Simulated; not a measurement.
# Ru2Si2Dy, a composed functional: a self-consistent calculation at fixed positions

Program: an electronic-structure code (development build), plane waves with its own PAW datasets. The cell is a known structure type with other elements put in, at an estimated volume. It was generated, and needn't be a real material.

## Input

Lengths are in Å, energies in eV and positions fractional. Keys for the starting density, mixing and convergence are left out.

```yaml
crystal:
  lattice:
    - [0.0, 4.05217, 0.0]
    - [4.05217, 0.0, 0.0]
    - [2.026085, 2.026085, -5.003251]
  atoms:
    - { symbol: Ru, position: [0.75, 0.25, 0.5] }
    - { symbol: Ru, position: [0.25, 0.75, 0.5] }
    - { symbol: Si, position: [0.375, 0.375, 0.25] }
    - { symbol: Si, position: [0.625, 0.625, 0.75] }
    - { symbol: Dy, position: [0.0, 0.0, 0.0] }
kpoints:
  mp_grid: { grid: [5, 5, 4], shift: [0.0, 0.0, 0.5] }
magnetization:
  spin_polarized: false
scf:
  occupations: { method: methfessel_paxton, width: 0.0973 }
  lower_state_search: "off"
hamiltonian:
  pseudopotentials: { kind: paw }
  xc: { exchange: { slater: 0.12, pbe: 0.88 }, correlation: pbe }
basis:
  ecutwfc: 420
```

## Result

- Free energy: -23548.9287 eV per cell, -4709.7857 eV per atom (its zero depends on the PAW datasets)
- Energy extrapolated to zero smearing: -23548.9145 eV per cell
- Valence electrons: 60
- k-points at the start of the run: 30
- Spin: not polarised

Electrons near each atom are the smooth valence density's integral over a sphere (radii in Å: Ru 1.40, Si 1.40, Dy 1.40). The spheres may overlap, only waves up to 11 Å⁻¹ are summed, and the values aren't ionic charges.

| Atom | Electrons |
|---|---|
| Ru 1 | 15.48 |
| Ru 2 | 15.48 |
| Si 3 | 3.99 |
| Si 4 | 3.99 |
| Dy 5 | 17.89 |

Long-wave Fourier components of the smooth valence density, as its integral over the cell times exp(-iG·r), in electrons:

| h k l | d, Å | Re | Im |
|---|---|---|---|
| 0 0 1 | 5.003 | -10.0 | 0.00 |
| 0 1 0 | 3.756 | 12.0 | 0.00 |
| 0 1 1 | 3.756 | 12.0 | 0.00 |
| 1 0 0 | 3.756 | 12.0 | 0.00 |
| 1 0 1 | 3.756 | 12.0 | 0.00 |
| 1 1 1 | 2.865 | -4.39 | 0.00 |
| 1 -1 0 | 2.865 | -4.39 | 0.00 |
| 0 1 2 | 2.575 | 12.1 | 0.00 |
| 0 1 -1 | 2.575 | 12.1 | 0.00 |
| 1 0 2 | 2.575 | 12.1 | 0.00 |
| 1 0 -1 | 2.575 | 12.1 | 0.00 |
| 0 0 2 | 2.502 | 25.6 | 0.00 |
| 1 1 0 | 2.486 | 26.6 | 0.00 |
| 1 1 2 | 2.486 | 26.6 | 0.00 |

This state isn't known to be the ground state.
